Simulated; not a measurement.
# PdGd, RPBE: a self-consistent calculation at fixed positions

Program: an electronic-structure code (development build), plane waves with its own PAW datasets. The system is an isolated atom, molecule or cluster in a periodic box.

## Input

Lengths are in Å, energies in eV and positions fractional. Keys for the starting density, mixing and convergence are left out.

```yaml
crystal:
  lattice:
    - [12.15225, 0.0, 0.0]
    - [0.0, 10.988755, 0.0]
    - [0.0, 0.0, 9.498424]
  atoms:
    - { symbol: Pd, position: [0.565554, 0.498385, 0.228119] }
    - { symbol: Gd, position: [0.880489, 0.26954, 0.291875] }
kpoints:
  mp_grid: { grid: [1, 1, 1], shift: [0.0, 0.0, 0.0] }
magnetization:
  spin_polarized: false
scf:
  occupations: { method: fermi_dirac }
  lower_state_search: "off"
hamiltonian:
  pseudopotentials: { kind: paw }
  xc: rpbe
basis:
  ecutwfc: 420
```

## Result

- Free energy: -16311.9241 eV per cell, -8155.9621 eV per atom (its zero depends on the PAW datasets)
- Energy extrapolated to zero smearing: -16311.4042 eV per cell
- Valence electrons: 36
- k-points at the start of the run: 1
- Spin: not polarised

Electrons near each atom are the smooth valence density's integral over a sphere (radii in Å: Pd 1.40, Gd 1.40). The spheres may overlap, only waves up to 11 Å⁻¹ are summed, and the values aren't ionic charges.

| Atom | Electrons |
|---|---|
| Pd 1 | 16.98 |
| Gd 2 | 15.73 |

Long-wave Fourier components of the smooth valence density, as its integral over the cell times exp(-iG·r), in electrons:

| h k l | d, Å | Re | Im |
|---|---|---|---|
| 1 0 0 | 12.152 | -3.69 | 18.7 |
| 0 1 0 | 10.989 | -19.6 | -16.9 |
| 0 0 1 | 9.498 | -1.94 | -33.1 |
| 1 1 0 | 8.151 | 25.1 | -19.7 |
| 1 -1 0 | 8.151 | 3.07 | 3.32 |
| 1 0 1 | 7.484 | 12.0 | 2.11 |
| 1 0 -1 | 7.484 | -22.3 | -5.90 |
| 0 1 1 | 7.186 | -17.1 | 22.4 |
| 0 1 -1 | 7.186 | 13.5 | -14.3 |
| 1 1 1 | 6.186 | -18.4 | -21.1 |
| 1 1 -1 | 6.186 | 17.9 | 25.7 |
| 1 -1 1 | 6.186 | 7.80 | -6.81 |
| 1 -1 -1 | 6.186 | 2.27 | -0.08 |
| 2 0 0 | 6.076 | 11.9 | 3.19 |

This state isn't known to be the ground state.
